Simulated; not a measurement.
# Sb4Be4Na4, r2SCAN: a self-consistent calculation at fixed positions

Program: an electronic-structure code (development build), plane waves with its own PAW datasets. The cell is strained, with displaced atoms. It was generated, and needn't be a real material.

## Input

Lengths are in Å, energies in eV and positions fractional. Keys for the starting density, mixing and convergence are left out.

```yaml
crystal:
  lattice:
    - [6.147761, 3.561988, -0.006887]
    - [-2.044486, 3.553731, 0.002661]
    - [-0.010737, 0.000711, 9.204521]
  atoms:
    - { symbol: Sb, position: [0.174906, 0.524747, 0.251419] }
    - { symbol: Sb, position: [0.682301, 0.999125, 0.234628] }
    - { symbol: Sb, position: [0.326655, 0.971737, 0.773883] }
    - { symbol: Sb, position: [0.8194, 0.492715, 0.743207] }
    - { symbol: Be, position: [0.179299, 0.471913, 0.751778] }
    - { symbol: Be, position: [0.65388, 0.044304, 0.744668] }
    - { symbol: Be, position: [0.348475, 0.990672, 0.272432] }
    - { symbol: Be, position: [0.821444, 0.499001, 0.226956] }
    - { symbol: Na, position: [0.987484, 0.99226, 0.007904] }
    - { symbol: Na, position: [0.48636, 0.485476, 0.991819] }
    - { symbol: Na, position: [0.982749, 0.0125, 0.506624] }
    - { symbol: Na, position: [0.483033, 0.472577, 0.502879] }
kpoints:
  mp_grid: { grid: [3, 5, 2], shift: [0.5, 0.5, 0.5] }
magnetization:
  spin_polarized: false
scf:
  occupations: { method: fermi_dirac, width: 0.0208 }
  lower_state_search: "off"
hamiltonian:
  pseudopotentials: { kind: paw }
  xc: r2scan
basis:
  ecutwfc: 500
```

## Result

- Free energy: -32327.0200 eV per cell, -2693.9183 eV per atom (its zero depends on the PAW datasets)
- Energy extrapolated to zero smearing: -32327.0200 eV per cell
- Valence electrons: 104
- k-points at the start of the run: 15
- Spin: not polarised

Electrons near each atom are the smooth valence density's integral over a sphere (radii in Å: Sb 1.40, Be 1.31, Na 1.40). The spheres may overlap, only waves up to 11 Å⁻¹ are summed, and the values aren't ionic charges.

| Atom | Electrons |
|---|---|
| Sb 1 | 13.32 |
| Sb 2 | 13.42 |
| Sb 3 | 13.41 |
| Sb 4 | 13.35 |
| Be 5 | 1.87 |
| Be 6 | 1.98 |
| Be 7 | 1.86 |
| Be 8 | 1.95 |
| Na 9 | 8.25 |
| Na 10 | 8.27 |
| Na 11 | 8.22 |
| Na 12 | 8.23 |

Long-wave Fourier components of the smooth valence density, as the integral over the cell of the density times exp(-iG·r), in electrons:

| h k l | d, Å | Re | Im |
|---|---|---|---|
| 0 0 1 | 9.204 | 2.70 | 0.44 |
| 1 0 0 | 7.105 | -0.42 | 0.52 |
| 1 0 -1 | 5.630 | -1.53 | 0.86 |
| 1 0 1 | 5.619 | -1.44 | -2.39 |
| 0 0 2 | 4.602 | -20.5 | -0.52 |
| 0 1 0 | 4.100 | 0.07 | 0.66 |
| 1 0 -2 | 3.866 | -6.38 | 2.22 |
| 1 0 2 | 3.859 | 6.31 | -3.59 |
| 0 1 1 | 3.747 | 3.69 | 0.88 |
| 0 1 -1 | 3.743 | 1.89 | 2.67 |
| 1 1 0 | 3.556 | 12.1 | 4.12 |
| 2 0 0 | 3.553 | 1.15 | 5.62 |
| 1 -1 0 | 3.546 | 5.42 | 1.43 |
| 1 1 1 | 3.317 | 33.1 | 0.68 |

This state isn't known to be the ground state.
